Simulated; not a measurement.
# Se6Sb2MnK, PBE: a self-consistent calculation at fixed positions

Program: an electronic-structure code (development build), plane waves with its own PAW datasets. The cell is a known structure type with other elements put in, at an estimated volume. It was generated, and needn't be a real material.

## Input

Lengths are in Å, energies in eV and positions fractional. Keys for the starting density, mixing and convergence are left out.

```yaml
crystal:
  lattice:
    - [0.0, 6.629638, 0.0]
    - [6.629638, 0.0, 0.0]
    - [3.314819, 3.314819, -4.859679]
  atoms:
    - { symbol: Se, position: [0.218, 0.218, 0.564] }
    - { symbol: Se, position: [0.782, 0.782, 0.436] }
    - { symbol: Se, position: [0.21, 0.21, 0.0] }
    - { symbol: Se, position: [0.21, 0.79, 0.0] }
    - { symbol: Se, position: [0.79, 0.79, 0.0] }
    - { symbol: Se, position: [0.79, 0.21, 0.0] }
    - { symbol: Sb, position: [0.25, 0.75, 0.5] }
    - { symbol: Sb, position: [0.75, 0.25, 0.5] }
    - { symbol: Mn, position: [0.0, 0.0, 0.0] }
    - { symbol: K, position: [0.5, 0.5, 0.0] }
kpoints:
  mp_grid: { grid: [4, 4, 4], shift: [0.0, 0.0, 0.0] }
magnetization:
  spin_polarized: false
scf:
  occupations: { method: fermi_dirac }
  lower_state_search: "off"
hamiltonian:
  pseudopotentials: { kind: paw }
  xc: pbe
total_charge: 1
basis:
  ecutwfc: 420
```

## Result

- Free energy: -51222.8667 eV per cell, -5122.2867 eV per atom (its zero depends on the PAW datasets)
- Energy extrapolated to zero smearing: -51222.7548 eV per cell
- Valence electrons: 149
- k-points at the start of the run: 13
- Spin: not polarised

Electrons near each atom are the smooth valence density's integral over a sphere (radii in Å: Se 1.40, Sb 1.40, Mn 1.40, K 1.40). The spheres may overlap, only waves up to 11 Å⁻¹ are summed, and the values aren't ionic charges.

| Atom | Electrons |
|---|---|
| Se 1 | 15.10 |
| Se 2 | 15.10 |
| Se 3 | 15.38 |
| Se 4 | 15.38 |
| Se 5 | 15.38 |
| Se 6 | 15.38 |
| Sb 7 | 12.67 |
| Sb 8 | 12.67 |
| Mn 9 | 17.98 |
| K 10 | 8.15 |

Long-wave Fourier components of the smooth valence density, as its integral over the cell times exp(-iG·r), in electrons:

| h k l | d, Å | Re | Im |
|---|---|---|---|
| 0 1 0 | 5.477 | 25.5 | 0.00 |
| 0 1 1 | 5.477 | 25.5 | 0.00 |
| 1 0 0 | 5.477 | 25.5 | 0.00 |
| 1 0 1 | 5.477 | 25.5 | 0.00 |
| 0 0 1 | 4.860 | 25.4 | 0.00 |
| 1 1 1 | 4.688 | 26.5 | 0.00 |
| 1 -1 0 | 4.688 | 26.5 | 0.00 |
| 1 1 0 | 3.374 | 17.5 | 0.00 |
| 1 1 2 | 3.374 | 17.5 | 0.00 |
| 1 -1 1 | 3.374 | 17.5 | 0.00 |
| 1 -1 -1 | 3.374 | 17.5 | 0.00 |
| 0 2 1 | 3.315 | 18.3 | 0.00 |
| 2 0 1 | 3.315 | 18.3 | 0.00 |
| 0 1 2 | 2.911 | 4.03 | 0.00 |

This state isn't known to be the ground state.
